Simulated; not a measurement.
# Pd5Tb, PBE: a self-consistent calculation at fixed positions

Program: an electronic-structure code (development build), plane waves with its own PAW datasets. The cell is a known structure type with other elements put in, then strained and with its atoms displaced. It was generated, and needn't be a real material.

## Input

Lengths are in Å, energies in eV and positions fractional. Keys for the starting density, mixing and convergence are left out.

```yaml
crystal:
  lattice:
    - [5.148259, 0.00847, -0.044593]
    - [-2.566794, 4.442075, 0.057344]
    - [-0.036259, 0.032907, 4.285935]
  atoms:
    - { symbol: Pd, position: [0.485334, 0.99802, 0.508752] }
    - { symbol: Pd, position: [0.505238, 0.494809, 0.500829] }
    - { symbol: Pd, position: [0.002008, 0.498516, 0.50234] }
    - { symbol: Tb, position: [0.998007, 0.992397, 0.997535] }
    - { symbol: Pd, position: [0.33289, 0.663863, 0.007997] }
    - { symbol: Pd, position: [0.664836, 0.335817, 0.98139] }
kpoints:
  mp_grid: { grid: [4, 4, 4], shift: [0.5, 0.0, 0.5] }
magnetization:
  spin_polarized: false
scf:
  occupations: { method: fermi_dirac }
  lower_state_search: "off"
hamiltonian:
  pseudopotentials: { kind: paw }
  xc: pbe
basis:
  ecutwfc: 420
```

## Result

- Free energy: -44804.8846 eV per cell, -7467.4808 eV per atom (its zero depends on the PAW datasets)
- Energy extrapolated to zero smearing: -44804.3676 eV per cell
- Valence electrons: 109
- k-points at the start of the run: 32
- Spin: not polarised

Electrons near each atom are the smooth valence density's integral over a sphere (radii in Å: Pd 1.40, Tb 1.40). The spheres may overlap, only waves up to 11 Å⁻¹ are summed, and the values aren't ionic charges.

| Atom | Electrons |
|---|---|
| Pd 1 | 17.64 |
| Pd 2 | 17.66 |
| Pd 3 | 17.62 |
| Tb 4 | 16.84 |
| Pd 5 | 17.57 |
| Pd 6 | 17.61 |

Long-wave Fourier components of the smooth valence density, as its integral over the cell times exp(-iG·r), in electrons:

| h k l | d, Å | Re | Im |
|---|---|---|---|
| 1 0 0 | 4.462 | -14.6 | -0.97 |
| 1 -1 0 | 4.448 | -14.0 | -2.41 |
| 0 1 0 | 4.446 | -15.0 | 0.26 |
| 0 0 1 | 4.285 | 0.05 | 2.26 |
| 1 -1 -1 | 3.122 | 10.6 | 2.00 |
| 0 1 1 | 3.110 | 13.3 | 1.17 |
| 1 0 -1 | 3.102 | 13.5 | 1.63 |
| 1 0 1 | 3.080 | 10.1 | 0.09 |
| 0 1 -1 | 3.062 | 9.79 | 0.77 |
| 1 -1 1 | 3.052 | 14.0 | 0.08 |
| 2 -1 0 | 2.574 | 20.1 | 3.12 |
| 1 1 0 | 2.572 | 20.2 | -0.25 |
| 1 -2 0 | 2.565 | 20.2 | -0.73 |
| 2 0 0 | 2.231 | 25.9 | 0.89 |

This state isn't known to be the ground state.
